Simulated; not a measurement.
# BiO2, PBE with spin-orbit coupling: a self-consistent calculation at fixed positions

Program: an electronic-structure code (development build), plane waves with its own PAW datasets. The cell is a known structure type with other elements put in, then strained and with its atoms displaced. It was generated, and needn't be a real material.

## Input

Lengths are in Å, energies in eV and positions fractional. Keys for the starting density, mixing and convergence are left out.

```yaml
crystal:
  lattice:
    - [0.023663, 2.81363, 2.868827]
    - [2.846475, 0.045514, 2.846976]
    - [2.889393, 2.834697, 0.002596]
  atoms:
    - { symbol: Bi, position: [0.001133, 0.050924, 0.939106] }
    - { symbol: O, position: [0.154303, 0.330205, 0.314132] }
    - { symbol: O, position: [0.788708, 0.737612, 0.739317] }
kpoints:
  mp_grid: { grid: [6, 6, 5], shift: [0.5, 0.5, 0.0] }
magnetization:
  noncollinear: true
  spin_orbit: true
scf:
  occupations: { method: fermi_dirac }
hamiltonian:
  pseudopotentials: { kind: paw_fr }
  xc: pbe
basis:
  ecutwfc: 420
```

## Result

- Free energy: -13569.8007 eV per cell, -4523.2669 eV per atom (its zero depends on the PAW datasets)
- Energy extrapolated to zero smearing: -13569.7686 eV per cell
- Valence electrons: 27
- k-points at the start of the run: 90
- Spin: spinor wavefunctions, with every site's spin moment under 0.01 μB

Electrons near each atom are the smooth valence density's integral over a sphere (radii in Å: Bi 1.40, O 0.95). The spheres may overlap, only waves up to 11 Å⁻¹ are summed, and the values aren't ionic charges.

| Atom | Electrons |
|---|---|
| Bi 1 | 12.68 |
| O 2 | 5.58 |
| O 3 | 5.52 |

Long-wave Fourier components of the smooth valence density, as its integral over the cell times exp(-iG·r), in electrons:

| h k l | d, Å | Re | Im |
|---|---|---|---|
| 1 1 1 | 3.305 | 9.54 | 0.25 |
| 0 0 1 | 3.300 | 5.78 | 3.45 |
| 1 0 0 | 3.267 | 12.3 | 0.64 |
| 0 1 0 | 3.234 | 5.38 | -2.06 |
| 1 1 0 | 2.857 | -1.56 | -2.09 |
| 0 1 1 | 2.856 | 0.46 | 3.26 |
| 1 0 1 | 2.801 | -1.61 | 2.56 |
| 1 0 -1 | 2.026 | 8.76 | -0.09 |
| 1 1 2 | 2.023 | 9.48 | -0.15 |
| 1 2 1 | 2.013 | 9.48 | -3.42 |
| 2 1 1 | 2.009 | 10.2 | 0.09 |
| 0 1 -1 | 1.991 | 9.36 | -3.10 |
| 1 -1 0 | 1.976 | 8.26 | 3.03 |
| 0 1 2 | 1.732 | 5.79 | -0.30 |

This state isn't known to be the ground state.
